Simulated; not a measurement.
# TbC4N4, PBE: a self-consistent calculation at fixed positions

Program: an electronic-structure code (development build), plane waves with its own PAW datasets. The system is an isolated atom, molecule or cluster in a periodic box.

## Input

Lengths are in Å, energies in eV and positions fractional. Keys for the starting density, mixing and convergence are left out.

```yaml
crystal:
  lattice:
    - [15.565514, 0.0, 0.0]
    - [0.0, 15.565514, 0.0]
    - [0.0, 0.0, 15.565514]
  atoms:
    - { symbol: Tb, position: [0.5, 0.5, 0.5] }
    - { symbol: C, position: [0.658546239, 0.5, 0.5] }
    - { symbol: "N", position: [0.73306996, 0.5, 0.5] }
    - { symbol: C, position: [0.5, 0.658546239, 0.5] }
    - { symbol: "N", position: [0.5, 0.73306996, 0.5] }
    - { symbol: C, position: [0.341453761, 0.5, 0.5] }
    - { symbol: "N", position: [0.26693004, 0.5, 0.5] }
    - { symbol: C, position: [0.5, 0.341453761, 0.5] }
    - { symbol: "N", position: [0.5, 0.26693004, 0.5] }
kpoints:
  mp_grid: { grid: [1, 1, 1], shift: [0.0, 0.0, 0.0] }
magnetization:
  spin_polarized: false
scf:
  occupations: { method: methfessel_paxton, width: 0.1218 }
  lower_state_search: "off"
hamiltonian:
  pseudopotentials: { kind: paw }
  xc: pbe
basis:
  ecutwfc: 420
```

## Result

- Free energy: -12470.3805 eV per cell, -1385.5978 eV per atom (its zero depends on the PAW datasets)
- Energy extrapolated to zero smearing: -12470.3822 eV per cell
- Valence electrons: 55
- k-points at the start of the run: 1
- Spin: not polarised

Electrons near each atom are the smooth valence density's integral over a sphere (radii in Å: Tb 1.40, C 1.06, N 1.02). The spheres may overlap, only waves up to 11 Å⁻¹ are summed, and the values aren't ionic charges.

| Atom | Electrons |
|---|---|
| Tb 1 | 16.70 |
| C 2 | 4.56 |
| N 3 | 5.17 |
| C 4 | 4.56 |
| N 5 | 5.17 |
| C 6 | 4.56 |
| N 7 | 5.17 |
| C 8 | 4.56 |
| N 9 | 5.17 |

Long-wave Fourier components of the smooth valence density, as its integral over the cell times exp(-iG·r), in electrons:

| h k l | d, Å | Re | Im |
|---|---|---|---|
| 0 0 1 | 15.566 | -54.0 | 0.00 |
| 0 1 0 | 15.566 | -41.1 | 0.00 |
| 1 0 0 | 15.566 | -41.1 | 0.00 |
| 0 1 1 | 11.007 | 40.4 | 0.00 |
| 0 1 -1 | 11.007 | 40.4 | 0.00 |
| 1 0 1 | 11.007 | 40.4 | 0.00 |
| 1 0 -1 | 11.007 | 40.4 | 0.00 |
| 1 1 0 | 11.007 | 27.8 | 0.00 |
| 1 -1 0 | 11.007 | 27.8 | 0.00 |
| 1 1 1 | 8.987 | -27.3 | 0.00 |
| 1 1 -1 | 8.987 | -27.3 | 0.00 |
| 1 -1 1 | 8.987 | -27.3 | 0.00 |
| 1 -1 -1 | 8.987 | -27.3 | 0.00 |
| 0 0 2 | 7.783 | 51.0 | 0.00 |

This state isn't known to be the ground state.
